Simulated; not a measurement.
# Sc6RhTe2, a composed functional: a self-consistent calculation at fixed positions

Program: an electronic-structure code (development build), plane waves with its own PAW datasets. The cell is a slab in vacuum. It was generated, and needn't be a real material.

## Input

Lengths are in Å, energies in eV and positions fractional. Keys for the starting density, mixing and convergence are left out.

```yaml
crystal:
  lattice:
    - [7.591967, 0.0, 0.0]
    - [3.750682, -7.057712, 0.0]
    - [0.0, 0.0, 19.46032045]
  atoms:
    - { symbol: Sc, position: [0.747274, 0.251824, 0.45782895] }
    - { symbol: Sc, position: [0.033831, 0.740653, 0.45520821] }
    - { symbol: Sc, position: [0.252154, 0.030251, 0.48117451] }
    - { symbol: Sc, position: [0.372557, 0.594243, 0.56321377] }
    - { symbol: Sc, position: [0.986259, 0.434969, 0.55186311] }
    - { symbol: Sc, position: [0.619659, 0.99031, 0.55624765] }
    - { symbol: Rh, position: [0.004021, 0.980814, 0.56173025] }
    - { symbol: Te, position: [0.381072, 0.327533, 0.43678623] }
    - { symbol: Te, position: [0.660892, 0.688586, 0.46062016] }
kpoints:
  mp_grid: { grid: [3, 3, 1], shift: [0.5, 0.0, 0.0] }
magnetization:
  spin_polarized: false
scf:
  occupations: { method: fermi_dirac }
  lower_state_search: "off"
hamiltonian:
  pseudopotentials: { kind: paw }
  xc: { exchange: r2scan, correlation: pbe }
efield:
  axis: 3
  dipole_correction: true
basis:
  ecutwfc: 500
```

## Result

- Free energy: -33243.9022 eV per cell, -3693.7669 eV per atom (its zero depends on the PAW datasets)
- Energy extrapolated to zero smearing: -33243.6627 eV per cell
- Valence electrons: 115
- k-points at the start of the run: 5
- Spin: not polarised

Electrons near each atom are the smooth valence density's integral over a sphere (radii in Å: Sc 1.40, Rh 1.40, Te 1.40). The spheres may overlap, only waves up to 11 Å⁻¹ are summed, and the values aren't ionic charges.

| Atom | Electrons |
|---|---|
| Sc 1 | 9.42 |
| Sc 2 | 9.36 |
| Sc 3 | 9.42 |
| Sc 4 | 9.22 |
| Sc 5 | 9.25 |
| Sc 6 | 9.30 |
| Rh 7 | 16.05 |
| Te 8 | 14.23 |
| Te 9 | 14.20 |

Long-wave Fourier components of the smooth valence density, as its integral over the cell times exp(-iG·r), in electrons:

| h k l | d, Å | Re | Im |
|---|---|---|---|
| 0 0 1 | 19.460 | -107 | 0.69 |
| 0 0 2 | 9.730 | 86.2 | -0.61 |
| 0 1 0 | 7.058 | 5.24 | 2.66 |
| 1 0 0 | 6.704 | 2.65 | 0.32 |
| 1 1 0 | 6.668 | 6.28 | 7.30 |
| 0 1 1 | 6.635 | -8.54 | 3.45 |
| 0 1 -1 | 6.635 | -1.70 | -9.09 |
| 0 0 3 | 6.487 | -57.2 | -0.60 |
| 1 0 1 | 6.338 | -2.27 | 6.67 |
| 1 0 -1 | 6.338 | -2.95 | -8.00 |
| 1 1 1 | 6.308 | -3.41 | -0.81 |
| 1 1 -1 | 6.308 | -7.41 | -10.8 |
| 0 1 2 | 5.713 | 10.5 | -7.94 |
| 0 1 -2 | 5.713 | -0.96 | 14.4 |

This state isn't known to be the ground state.
